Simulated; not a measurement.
# H8Cl2N4Zn, PBE: a self-consistent calculation at fixed positions

Program: an electronic-structure code (development build), plane waves with its own PAW datasets. The cell is strained, with displaced atoms. It was generated, and needn't be a real material.

## Input

Lengths are in Å, energies in eV and positions fractional. Keys for the starting density, mixing and convergence are left out.

```yaml
crystal:
  lattice:
    - [4.561793, 4.032405, -0.0042]
    - [4.507033, -3.970246, -0.022168]
    - [1.127147, -0.001382, -4.008769]
  atoms:
    - { symbol: H, position: [0.345506, 0.004515, 0.464662] }
    - { symbol: H, position: [0.992051, 0.677387, 0.553187] }
    - { symbol: H, position: [0.663915, 0.009464, 0.529805] }
    - { symbol: H, position: [0.993906, 0.337295, 0.45241] }
    - { symbol: Cl, position: [0.272905, 0.270245, 0.01908] }
    - { symbol: Cl, position: [0.72001, 0.703787, 0.994121] }
    - { symbol: "N", position: [0.239966, 0.852541, 0.618866] }
    - { symbol: "N", position: [0.154695, 0.765448, 0.39657] }
    - { symbol: "N", position: [0.773651, 0.135644, 0.389826] }
    - { symbol: "N", position: [0.856263, 0.23742, 0.623427] }
    - { symbol: H, position: [0.384239, 0.730665, 0.668195] }
    - { symbol: H, position: [0.242902, 0.627177, 0.326872] }
    - { symbol: H, position: [0.624905, 0.264197, 0.33603] }
    - { symbol: H, position: [0.724428, 0.367857, 0.671211] }
    - { symbol: Zn, position: [0.011918, 0.993999, 0.028453] }
kpoints:
  mp_grid: { grid: [3, 3, 5], shift: [0.0, 0.5, 0.0] }
magnetization:
  spin_polarized: false
scf:
  occupations: { method: fermi_dirac }
  lower_state_search: "off"
hamiltonian:
  pseudopotentials: { kind: paw }
  xc: pbe
basis:
  ecutwfc: 420
```

## Result

- Free energy: -7144.5872 eV per cell, -476.3058 eV per atom (its zero depends on the PAW datasets)
- Energy extrapolated to zero smearing: -7144.5872 eV per cell
- Valence electrons: 54
- k-points at the start of the run: 23
- Spin: not polarised

Electrons near each atom are the smooth valence density's integral over a sphere (radii in Å: H 0.66, Cl 1.28, N 1.02, Zn 1.40). The spheres may overlap, only waves up to 11 Å⁻¹ are summed, and the values aren't ionic charges.

| Atom | Electrons |
|---|---|
| H 1 | 0.73 |
| H 2 | 0.72 |
| H 3 | 0.88 |
| H 4 | 0.79 |
| Cl 5 | 6.24 |
| Cl 6 | 6.20 |
| N 7 | 5.44 |
| N 8 | 5.56 |
| N 9 | 5.36 |
| N 10 | 5.34 |
| H 11 | 0.83 |
| H 12 | 1.01 |
| H 13 | 0.77 |
| H 14 | 0.88 |
| Zn 15 | 11.37 |

Long-wave Fourier components of the smooth valence density, as its integral over the cell times exp(-iG·r), in electrons:

| h k l | d, Å | Re | Im |
|---|---|---|---|
| 1 0 0 | 5.939 | 14.5 | -0.91 |
| 0 1 0 | 5.855 | 14.2 | 0.36 |
| 1 1 0 | 4.361 | 15.0 | -1.57 |
| 0 0 1 | 4.005 | 3.31 | -1.55 |
| 1 -1 0 | 4.001 | 4.33 | -1.16 |
| 1 0 1 | 3.644 | 3.17 | -2.05 |
| 0 1 1 | 3.638 | 2.81 | -1.76 |
| 1 1 1 | 3.459 | -1.65 | -2.15 |
| 1 0 -1 | 3.071 | 3.81 | 0.94 |
| 0 1 -1 | 3.051 | 3.11 | 1.53 |
| 2 0 0 | 2.970 | -7.25 | -0.96 |
| 0 2 0 | 2.927 | -6.40 | -0.46 |
| 1 -1 -1 | 2.837 | 23.0 | 0.61 |
| 1 -1 1 | 2.824 | 23.0 | -3.56 |

This state isn't known to be the ground state.
